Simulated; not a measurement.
# Cl4, a composed functional: a self-consistent calculation at fixed positions

Program: an electronic-structure code (development build), plane waves with its own PAW datasets. The cell matches entry 9013123 of the Crystallography Open Database, at 1.018 times its volume per atom.

## Input

Lengths are in Å, energies in eV and positions fractional. Keys for the starting density, mixing and convergence are left out.

```yaml
crystal:
  lattice:
    - [3.16510115, 2.28149427, 0.0]
    - [3.16510115, -2.28149427, 0.0]
    - [0.0, 0.0, -8.21007994]
  atoms:
    - { symbol: Cl, position: [0.1219, 0.8781, 0.8994] }
    - { symbol: Cl, position: [0.3781, 0.6219, 0.3994] }
    - { symbol: Cl, position: [0.8781, 0.1219, 0.1006] }
    - { symbol: Cl, position: [0.6219, 0.3781, 0.6006] }
kpoints:
  mp_grid: { grid: [5, 5, 3], shift: [0.0, 0.0, 0.5] }
magnetization:
  spin_polarized: false
scf:
  occupations: { method: methfessel_paxton, width: 0.011 }
  lower_state_search: "off"
hamiltonian:
  pseudopotentials: { kind: paw }
  xc:
    exchange: { pbe: { weight: 1.0, kappa: 0.546, mu: 0.1789 } }
    correlation: pbesol
basis:
  ecutwfc: 420
```

## Result

- Free energy: -4285.2365 eV per cell, -1071.3091 eV per atom (its zero depends on the PAW datasets)
- Energy extrapolated to zero smearing: -4285.2365 eV per cell
- Valence electrons: 28
- k-points at the start of the run: 18
- Spin: not polarised

Electrons near each atom are the smooth valence density's integral over a sphere (radii in Å: Cl 1.28). The spheres may overlap, only waves up to 11 Å⁻¹ are summed, and the values aren't ionic charges.

| Atom | Electrons |
|---|---|
| Cl 1 | 6.20 |
| Cl 2 | 6.20 |
| Cl 3 | 6.20 |
| Cl 4 | 6.20 |

Long-wave Fourier components of the smooth valence density, as its integral over the cell times exp(-iG·r), in electrons:

| h k l | d, Å | Re | Im |
|---|---|---|---|
| 0 0 2 | 4.105 | 5.79 | 0.00 |
| 1 0 1 | 3.374 | 9.06 | 0.00 |
| 1 0 -1 | 3.374 | 9.06 | 0.00 |
| 0 1 1 | 3.374 | 9.06 | 0.00 |
| 0 1 -1 | 3.374 | 9.06 | 0.00 |
| 1 1 0 | 3.165 | 14.2 | 0.00 |
| 0 1 2 | 2.749 | -7.89 | 0.00 |
| 0 1 -2 | 2.749 | 7.89 | 0.00 |
| 1 0 2 | 2.749 | 7.89 | 0.00 |
| 1 0 -2 | 2.749 | -7.89 | 0.00 |
| 1 1 2 | 2.507 | 3.12 | 0.00 |
| 1 1 -2 | 2.507 | 3.12 | 0.00 |
| 1 -1 0 | 2.281 | 0.48 | 0.00 |
| 1 0 3 | 2.201 | -2.12 | 0.00 |

This state isn't known to be the ground state.
